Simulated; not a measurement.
# Fe2O4, PBE: a self-consistent calculation at fixed positions

Program: an electronic-structure code (development build), plane waves with its own PAW datasets. The cell is a known structure type with other elements put in, at an estimated volume. It was generated, and needn't be a real material.

## Input

Lengths are in Å, energies in eV and positions fractional. Keys for the starting density, mixing and convergence are left out.

```yaml
crystal:
  lattice:
    - [4.53393625, 0.0, 0.0]
    - [0.0, 4.53393625, 0.0]
    - [0.0, 0.0, 2.98039059]
  atoms:
    - { symbol: Fe, position: [0.0, 0.0, 0.0], spin: 4.0 }
    - { symbol: Fe, position: [0.5, 0.5, 0.5], spin: 4.0 }
    - { symbol: O, position: [0.304, 0.304, 0.0] }
    - { symbol: O, position: [0.696, 0.696, 0.0] }
    - { symbol: O, position: [0.804, 0.196, 0.5] }
    - { symbol: O, position: [0.196, 0.804, 0.5] }
kpoints:
  mp_grid: { grid: [4, 4, 6], shift: [0.0, 0.0, 0.0] }
magnetization:
  spin_polarized: true
scf:
  occupations: { method: gaussian, width: 0.0319 }
hamiltonian:
  pseudopotentials: { kind: paw }
  xc: pbe
basis:
  ecutwfc: 420
```

## Result

- Free energy: -11227.5831 eV per cell, -1871.2639 eV per atom (its zero depends on the PAW datasets)
- Energy extrapolated to zero smearing: -11227.5824 eV per cell
- Valence electrons: 56
- k-points at the start of the run: 52 (the crystal's symmetry wasn't imposed)
- Spin: collinear
- Total spin moment of the cell: about 0.0 μB

Electrons near each atom are the smooth valence density's integral over a sphere (radii in Å: Fe 1.40, O 0.95). The spheres may overlap, only waves up to 11 Å⁻¹ are summed, and the values aren't ionic charges. The spin moments are the program's own, from other spheres that don't overlap.

| Atom | Electrons | Spin moment, μB |
|---|---|---|
| Fe 1 | 16.38 | -1.81 |
| Fe 2 | 16.38 | 1.81 |
| O 3 | 5.59 | 0.05 |
| O 4 | 5.59 | 0.05 |
| O 5 | 5.59 | -0.05 |
| O 6 | 5.59 | -0.05 |

Long-wave Fourier components of the smooth valence density, as its integral over the cell times exp(-iG·r), in electrons:

| h k l | d, Å | Re | Im |
|---|---|---|---|
| 1 1 0 | 3.206 | 25.1 | 0.00 |
| 1 -1 0 | 3.206 | 25.1 | 0.00 |
| 0 1 1 | 2.490 | 14.8 | 0.00 |
| 0 1 -1 | 2.490 | 14.8 | 0.00 |
| 1 0 1 | 2.490 | 14.8 | 0.00 |
| 1 0 -1 | 2.490 | 14.8 | 0.00 |
| 0 2 0 | 2.267 | 7.93 | 0.00 |
| 2 0 0 | 2.267 | 7.93 | 0.00 |
| 1 1 1 | 2.183 | -11.8 | 0.00 |
| 1 1 -1 | 2.183 | -11.8 | 0.00 |
| 1 -1 1 | 2.183 | 11.8 | 0.00 |
| 1 -1 -1 | 2.183 | 11.8 | 0.00 |
| 1 2 0 | 2.028 | 7.24 | 0.00 |
| 1 -2 0 | 2.028 | -7.24 | 0.00 |

This state isn't known to be the ground state.
